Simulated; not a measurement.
# K2OsNi6, a composed functional: a self-consistent calculation at fixed positions

Program: an electronic-structure code (development build), plane waves with its own PAW datasets. The cell is a known structure type with other elements put in, at an estimated volume. It was generated, and needn't be a real material.

## Input

Lengths are in Å, energies in eV and positions fractional. Keys for the starting density, mixing and convergence are left out.

```yaml
crystal:
  lattice:
    - [0.0, 4.239588, 4.239588]
    - [4.239588, 0.0, 4.239588]
    - [4.239588, 4.239588, 0.0]
  atoms:
    - { symbol: K, position: [0.25, 0.25, 0.25] }
    - { symbol: K, position: [0.75, 0.75, 0.75] }
    - { symbol: Os, position: [0.0, 0.0, 0.0] }
    - { symbol: Ni, position: [0.756, 0.244, 0.244] }
    - { symbol: Ni, position: [0.244, 0.756, 0.244] }
    - { symbol: Ni, position: [0.244, 0.756, 0.756] }
    - { symbol: Ni, position: [0.756, 0.244, 0.756] }
    - { symbol: Ni, position: [0.244, 0.244, 0.756] }
    - { symbol: Ni, position: [0.756, 0.756, 0.244] }
kpoints:
  mp_grid: { grid: [2, 2, 2], shift: [0, 0, 0] }
magnetization:
  spin_polarized: false
scf:
  occupations: { method: gaussian, width: 0.2172 }
hamiltonian:
  pseudopotentials: { kind: paw }
  xc:
    exchange: pbe
    correlation: pbe
    exx: { coeff: 0.255, omega: 0.235 }
basis:
  ecutwfc: 420
```

## Result

The hybrid ran on the mesh above. Its free energy and density were then corrected to a 4×4×4 mesh, by adding the change that a PBE run showed between the two meshes.

- Free energy: -49476.3336 eV per cell, -5497.3704 eV per atom (its zero depends on the PAW datasets)
- Valence electrons: 142
- k-points at the start of the run: 3
- Spin: not polarised

Electrons near each atom are the smooth valence density's integral over a sphere (radii in Å: K 1.40, Os 1.40, Ni 1.38). The spheres may overlap, only waves up to 11 Å⁻¹ are summed, and the values aren't ionic charges.

| Atom | Electrons |
|---|---|
| K 1 | 7.92 |
| K 2 | 7.92 |
| Os 3 | 16.50 |
| Ni 4 | 17.86 |
| Ni 5 | 17.86 |
| Ni 6 | 17.86 |
| Ni 7 | 17.86 |
| Ni 8 | 17.86 |
| Ni 9 | 17.86 |

Long-wave Fourier components of the smooth valence density, as its integral over the cell times exp(-iG·r), in electrons:

| h k l | d, Å | Re | Im |
|---|---|---|---|
| 0 0 1 | 4.896 | 16.4 | 0.00 |
| 0 1 0 | 4.896 | 16.4 | 0.00 |
| 1 0 0 | 4.896 | 16.4 | 0.00 |
| 1 1 1 | 4.896 | 16.4 | 0.00 |
| 0 1 1 | 4.240 | 30.0 | 0.00 |
| 1 0 1 | 4.240 | 30.0 | 0.00 |
| 1 1 0 | 4.240 | 30.0 | 0.00 |
| 0 1 -1 | 2.998 | -8.06 | 0.00 |
| 1 0 -1 | 2.998 | -8.06 | 0.00 |
| 1 1 2 | 2.998 | -8.06 | 0.00 |
| 1 2 1 | 2.998 | -8.06 | 0.00 |
| 1 -1 0 | 2.998 | -8.06 | 0.00 |
| 2 1 1 | 2.998 | -8.06 | 0.00 |
| 0 1 2 | 2.557 | 6.47 | 0.00 |

This state isn't known to be the ground state.
